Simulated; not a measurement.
# Ir3Si2Ce, HSE06: a self-consistent calculation at fixed positions

Program: an electronic-structure code (development build), plane waves with its own PAW datasets. The cell is a known structure type with other elements put in, at an estimated volume. It was generated, and needn't be a real material.

## Input

Lengths are in Å, energies in eV and positions fractional. Keys for the starting density, mixing and convergence are left out.

```yaml
crystal:
  lattice:
    - [2.93333, 5.080676, 0.0]
    - [-2.93333, 5.080676, 0.0]
    - [0.0, 0.0, 3.258547]
  atoms:
    - { symbol: Ir, position: [0.5, 0.5, 0.5] }
    - { symbol: Ir, position: [0.5, 0.0, 0.5] }
    - { symbol: Ir, position: [0.0, 0.5, 0.5] }
    - { symbol: Si, position: [0.3333, 0.3334, 0.0] }
    - { symbol: Si, position: [0.6666, 0.6667, 0.0] }
    - { symbol: Ce, position: [0.0, 0.0, 0.0] }
kpoints:
  mp_grid: { grid: [2, 2, 4], shift: [0, 0, 0] }
magnetization:
  spin_polarized: false
scf:
  occupations: { method: fermi_dirac }
hamiltonian:
  pseudopotentials: { kind: paw }
  xc: hse06
basis:
  ecutwfc: 420
```

## Result

The hybrid ran on the mesh above. Its free energy and density were then corrected to a 4×4×6 mesh, by adding the change that a PBE run showed between the two meshes.

- Free energy: -43666.7219 eV per cell, -7277.7870 eV per atom (its zero depends on the PAW datasets)
- Valence electrons: 71
- Spin: not polarised

Electrons near each atom are the smooth valence density's integral over a sphere (radii in Å: Ir 1.40, Si 1.40, Ce 1.40). The spheres may overlap, only waves up to 11 Å⁻¹ are summed, and the values aren't ionic charges.

| Atom | Electrons |
|---|---|
| Ir 1 | 16.38 |
| Ir 2 | 16.38 |
| Ir 3 | 16.38 |
| Si 4 | 4.52 |
| Si 5 | 4.52 |
| Ce 6 | 9.26 |

Long-wave Fourier components of the smooth valence density, as its integral over the cell times exp(-iG·r), in electrons:

| h k l | d, Å | Re | Im |
|---|---|---|---|
| 1 0 0 | 5.081 | -8.26 | 0.00 |
| 0 1 0 | 5.081 | -8.26 | 0.00 |
| 1 1 0 | 5.081 | -8.25 | 0.00 |
| 0 0 1 | 3.259 | -24.6 | 0.00 |
| 1 -1 0 | 2.933 | -3.57 | 0.00 |
| 1 2 0 | 2.933 | -3.57 | 0.00 |
| 2 1 0 | 2.933 | -3.57 | 0.00 |
| 0 1 1 | 2.743 | 11.9 | 0.00 |
| 0 1 -1 | 2.743 | 11.9 | 0.00 |
| 1 0 1 | 2.743 | 11.9 | 0.00 |
| 1 0 -1 | 2.743 | 11.9 | 0.00 |
| 1 1 1 | 2.743 | 11.9 | 0.00 |
| 1 1 -1 | 2.743 | 11.9 | 0.00 |
| 2 0 0 | 2.540 | 27.4 | 0.00 |

This state isn't known to be the ground state.
